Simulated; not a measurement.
# Mn3Rh3As3, PBE: a self-consistent calculation at fixed positions

Program: an electronic-structure code (development build), plane waves with its own PAW datasets. The cell is a slab in vacuum. It was generated, and needn't be a real material.

## Input

Lengths are in Å, energies in eV and positions fractional. Keys for the starting density, mixing and convergence are left out.

```yaml
crystal:
  lattice:
    - [6.605517, 0.0, 0.0]
    - [3.614418, -6.998522, 0.0]
    - [0.0, 0.0, 19.69657864]
  atoms:
    - { symbol: Mn, position: [0.56843, 0.079606, 0.49088101] }
    - { symbol: Mn, position: [0.349645, 0.766777, 0.54690895] }
    - { symbol: Mn, position: [0.93975, 0.664127, 0.56845297] }
    - { symbol: Rh, position: [0.164093, 0.281175, 0.55566482] }
    - { symbol: Rh, position: [0.699599, 0.406004, 0.53973805] }
    - { symbol: Rh, position: [0.968156, 0.765896, 0.43154703] }
    - { symbol: As, position: [0.013258, 0.097068, 0.47897748] }
    - { symbol: As, position: [0.287921, 0.473587, 0.49679513] }
    - { symbol: As, position: [0.654542, 0.720355, 0.46480429] }
kpoints:
  mp_grid: { grid: [3, 3, 1], shift: [0.5, 0.5, 0.0] }
magnetization:
  spin_polarized: false
scf:
  occupations: { method: cold, width: 0.0107 }
  lower_state_search: "off"
hamiltonian:
  pseudopotentials: { kind: paw }
  xc: pbe
efield:
  axis: 3
  dipole_correction: true
  amplitude: 0.104
basis:
  ecutwfc: 420
```

## Result

- Free energy: -45459.9493 eV per cell, -5051.1055 eV per atom (its zero depends on the PAW datasets)
- Energy extrapolated to zero smearing: -45459.9490 eV per cell
- Valence electrons: 141
- k-points at the start of the run: 5
- Spin: not polarised

Electrons near each atom are the smooth valence density's integral over a sphere (radii in Å: Mn 1.40, Rh 1.40, As 1.40). The spheres may overlap, only waves up to 11 Å⁻¹ are summed, and the values aren't ionic charges.

| Atom | Electrons |
|---|---|
| Mn 1 | 13.92 |
| Mn 2 | 14.01 |
| Mn 3 | 14.03 |
| Rh 4 | 16.11 |
| Rh 5 | 15.95 |
| Rh 6 | 16.03 |
| As 7 | 13.77 |
| As 8 | 14.14 |
| As 9 | 14.06 |

Long-wave Fourier components of the smooth valence density, as the integral over the cell of the density times exp(-iG·r), in electrons:

| h k l | d, Å | Re | Im |
|---|---|---|---|
| 0 0 1 | 19.697 | -134 | 7.01 |
| 0 0 2 | 9.848 | 114 | -12.6 |
| 0 1 0 | 6.998 | -12.7 | 13.8 |
| 0 1 1 | 6.595 | 17.9 | -20.2 |
| 0 1 -1 | 6.595 | 5.31 | -3.00 |
| 0 0 3 | 6.566 | -86.0 | 15.9 |
| 1 1 0 | 6.074 | -10.7 | 5.85 |
| 1 0 0 | 5.869 | 12.6 | 1.05 |
| 1 1 1 | 5.804 | 16.3 | -6.61 |
| 1 1 -1 | 5.804 | 2.31 | -3.41 |
| 0 1 2 | 5.705 | -19.8 | 21.6 |
| 0 1 -2 | 5.705 | 2.73 | -10.1 |
| 1 0 1 | 5.625 | -4.66 | -1.91 |
| 1 0 -1 | 5.625 | -15.6 | 0.23 |

This state isn't known to be the ground state. Spin polarisation was switched off, and a magnetic state may lie much lower.
